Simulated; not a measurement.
# Cs2Cd4Mg, LDA with spin-orbit coupling: a self-consistent calculation at fixed positions

Program: an electronic-structure code (development build), plane waves with its own PAW datasets. The cell is a known structure type with other elements put in, then strained and with its atoms displaced. It was generated, and needn't be a real material.

## Input

Lengths are in Å, energies in eV and positions fractional. Keys for the starting density, mixing and convergence are left out.

```yaml
crystal:
  lattice:
    - [-0.025325, 5.011684, 0.001913]
    - [5.104975, -0.025325, 0.008643]
    - [2.525072, 2.489914, -8.615596]
  atoms:
    - { symbol: Cs, position: [0.35557, 0.346937, 0.294177] }
    - { symbol: Cs, position: [0.659064, 0.638057, 0.706948] }
    - { symbol: Cd, position: [0.50301, 0.999878, 0.99523] }
    - { symbol: Cd, position: [0.001678, 0.503479, 0.998224] }
    - { symbol: Mg, position: [0.992105, 0.000948, 0.99611] }
    - { symbol: Cd, position: [0.128432, 0.137118, 0.723676] }
    - { symbol: Cd, position: [0.877443, 0.851931, 0.273183] }
kpoints:
  mp_grid: { grid: [4, 4, 2], shift: [0.0, 0.5, 0.0] }
magnetization:
  noncollinear: true
  spin_orbit: true
scf:
  occupations: { method: fermi_dirac }
hamiltonian:
  pseudopotentials: { kind: paw_fr }
  xc: lda
basis:
  ecutwfc: 420
```

## Result

- Free energy: -45399.0895 eV per cell, -6485.5842 eV per atom (its zero depends on the PAW datasets)
- Energy extrapolated to zero smearing: -45399.0210 eV per cell
- Valence electrons: 108
- k-points at the start of the run: 16
- Spin: spinor wavefunctions, with every site's spin moment under 0.01 μB

Electrons near each atom are the smooth valence density's integral over a sphere (radii in Å: Cs 1.40, Cd 1.40, Mg 1.40). The spheres may overlap, only waves up to 11 Å⁻¹ are summed, and the values aren't ionic charges.

| Atom | Electrons |
|---|---|
| Cs 1 | 6.69 |
| Cs 2 | 6.70 |
| Cd 3 | 18.86 |
| Cd 4 | 18.84 |
| Mg 5 | 9.71 |
| Cd 6 | 18.81 |
| Cd 7 | 18.80 |

Long-wave Fourier components of the smooth valence density, as its integral over the cell times exp(-iG·r), in electrons:

| h k l | d, Å | Re | Im |
|---|---|---|---|
| 0 0 1 | 8.621 | 37.3 | 0.97 |
| 0 1 0 | 4.899 | 22.8 | 0.73 |
| 0 1 1 | 4.890 | 24.6 | 1.57 |
| 1 0 0 | 4.813 | 25.8 | 0.43 |
| 1 0 1 | 4.811 | 21.4 | 0.63 |
| 0 0 2 | 4.310 | 1.08 | 1.19 |
| 0 1 -1 | 3.823 | -10.7 | -0.43 |
| 0 1 2 | 3.810 | -9.62 | 0.21 |
| 1 0 -1 | 3.779 | -8.86 | 0.97 |
| 1 0 2 | 3.776 | -11.5 | -0.13 |
| 1 -1 0 | 3.594 | 15.5 | -1.77 |
| 1 1 1 | 3.558 | 15.6 | 1.42 |
| 1 -1 1 | 3.320 | -30.4 | 0.60 |
| 1 -1 -1 | 3.315 | -24.8 | 1.23 |

This state isn't known to be the ground state.
